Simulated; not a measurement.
# FCrS2, ωPBEh: a self-consistent calculation at fixed positions

Program: an electronic-structure code (development build), plane waves with its own PAW datasets. The cell is a known structure type with other elements put in, at an estimated volume. It was generated, and needn't be a real material.

## Input

Lengths are in Å, energies in eV and positions fractional. Keys for the starting density, mixing and convergence are left out.

```yaml
crystal:
  lattice:
    - [1.69736409, 2.93992134, 0.0]
    - [-1.69736409, 2.93992134, 0.0]
    - [0.0, -1.9599442, 6.20545715]
  atoms:
    - { symbol: F, position: [0.5, 0.5, 0.5] }
    - { symbol: Cr, position: [0.0, 0.0, 0.0], spin: 3.0 }
    - { symbol: S, position: [0.2662, 0.2662, 0.7986] }
    - { symbol: S, position: [0.7338, 0.7338, 0.2014] }
kpoints:
  mp_grid: { grid: [4, 4, 2], shift: [0, 0, 0] }
magnetization:
  spin_polarized: true
scf:
  occupations: { method: gaussian, width: 0.0274 }
hamiltonian:
  pseudopotentials: { kind: paw }
  xc: wpbeh
basis:
  ecutwfc: 420
```

## Result

The hybrid ran on the mesh above. Its free energy and density were then corrected to a 6×6×3 mesh, by adding the change that a PBE run showed between the two meshes.

- Free energy: -5990.9674 eV per cell, -1497.7418 eV per atom (its zero depends on the PAW datasets)
- Valence electrons: 33
- k-points at the start of the run: 14
- Spin: collinear
- Total spin moment of the cell: about 1.1 μB

Electrons near each atom are the smooth valence density's integral over a sphere (radii in Å: F 0.96, Cr 1.40, S 1.32). The spheres may overlap, only waves up to 11 Å⁻¹ are summed, and the values aren't ionic charges. The spin moments are the program's own, from other spheres that don't overlap.

| Atom | Electrons | Spin moment, μB |
|---|---|---|
| F 1 | 6.57 | -0.36 |
| Cr 2 | 13.75 | 2.56 |
| S 3 | 5.26 | -0.55 |
| S 4 | 5.26 | -0.55 |

Long-wave Fourier components of the smooth valence density, as its integral over the cell times exp(-iG·r), in electrons:

| h k l | d, Å | Re | Im |
|---|---|---|---|
| 0 0 1 | 6.205 | 8.65 | 0.00 |
| 0 0 2 | 3.103 | 10.9 | 0.00 |
| 0 1 0 | 2.904 | 3.21 | 0.00 |
| 1 0 0 | 2.904 | 3.21 | 0.00 |
| 1 1 -1 | 2.904 | 3.21 | 0.00 |
| 0 1 -1 | 2.803 | 9.82 | 0.00 |
| 1 0 -1 | 2.803 | 9.82 | 0.00 |
| 1 1 0 | 2.803 | 9.80 | 0.00 |
| 0 1 1 | 2.486 | 16.0 | 0.00 |
| 1 0 1 | 2.486 | 16.0 | 0.00 |
| 1 1 -2 | 2.486 | 16.0 | 0.00 |
| 0 1 -2 | 2.307 | 1.52 | 0.00 |
| 1 0 -2 | 2.307 | 1.52 | 0.00 |
| 1 1 1 | 2.307 | 1.52 | 0.00 |

This state isn't known to be the ground state. A hybrid can settle in a wrong state on a partly filled d or f shell, so these values are doubtful.
